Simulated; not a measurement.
# Na4S2, a composed functional: a self-consistent calculation at fixed positions

Program: an electronic-structure code (development build), plane waves with its own PAW datasets. The cell is strained, with displaced atoms. It was generated, and needn't be a real material.

## Input

Lengths are in Å, energies in eV and positions fractional. Keys for the starting density, mixing and convergence are left out.

```yaml
crystal:
  lattice:
    - [-3.224724, -0.028004, 3.170313]
    - [3.325403, -0.058317, 3.270992]
    - [-0.030313, 6.607912, -0.086321]
  atoms:
    - { symbol: Na, position: [0.998892, 0.54634, 0.195995] }
    - { symbol: Na, position: [0.486706, 0.005313, 0.756467] }
    - { symbol: Na, position: [0.980656, 0.462936, 0.752486] }
    - { symbol: Na, position: [0.48897, 0.004617, 0.28019] }
    - { symbol: S, position: [0.948271, 0.010849, 0.980351] }
    - { symbol: S, position: [0.474996, 0.500845, 0.490045] }
kpoints:
  mp_grid: { grid: [4, 4, 3], shift: [0.5, 0.0, 0.0] }
magnetization:
  spin_polarized: false
scf:
  occupations: { method: gaussian, width: 0.035 }
  lower_state_search: "off"
hamiltonian:
  pseudopotentials: { kind: paw }
  xc: { exchange: { b88: 0.38, slater: 0.62 }, correlation: pbesol }
basis:
  ecutwfc: 420
```

## Result

- Free energy: -7635.0260 eV per cell, -1272.5043 eV per atom (its zero depends on the PAW datasets)
- Energy extrapolated to zero smearing: -7635.0260 eV per cell
- Valence electrons: 48
- k-points at the start of the run: 24
- Spin: not polarised

Electrons near each atom are the smooth valence density's integral over a sphere (radii in Å: Na 1.40, S 1.32). The spheres may overlap, only waves up to 11 Å⁻¹ are summed, and the values aren't ionic charges.

| Atom | Electrons |
|---|---|
| Na 1 | 8.32 |
| Na 2 | 8.37 |
| Na 3 | 8.35 |
| Na 4 | 8.33 |
| S 5 | 5.29 |
| S 6 | 5.24 |

Long-wave Fourier components of the smooth valence density, as its integral over the cell times exp(-iG·r), in electrons:

| h k l | d, Å | Re | Im |
|---|---|---|---|
| 0 0 1 | 6.606 | 1.58 | 0.94 |
| 0 1 0 | 4.663 | 0.52 | -0.34 |
| 1 0 0 | 4.521 | -0.18 | 0.55 |
| 0 1 -1 | 3.855 | 0.49 | 0.07 |
| 0 1 1 | 3.765 | 7.66 | 0.74 |
| 1 0 -1 | 3.753 | 11.6 | 0.96 |
| 1 0 1 | 3.709 | 9.73 | 2.76 |
| 0 0 2 | 3.303 | -19.4 | 0.16 |
| 1 -1 0 | 3.274 | -21.2 | -1.05 |
| 1 1 0 | 3.219 | -20.8 | 0.14 |
| 1 -1 1 | 2.943 | -3.92 | -0.56 |
| 1 1 -1 | 2.924 | -5.32 | 1.04 |
| 1 -1 -1 | 2.923 | 1.14 | 0.59 |
| 1 1 1 | 2.864 | 2.75 | 0.68 |

This state isn't known to be the ground state.
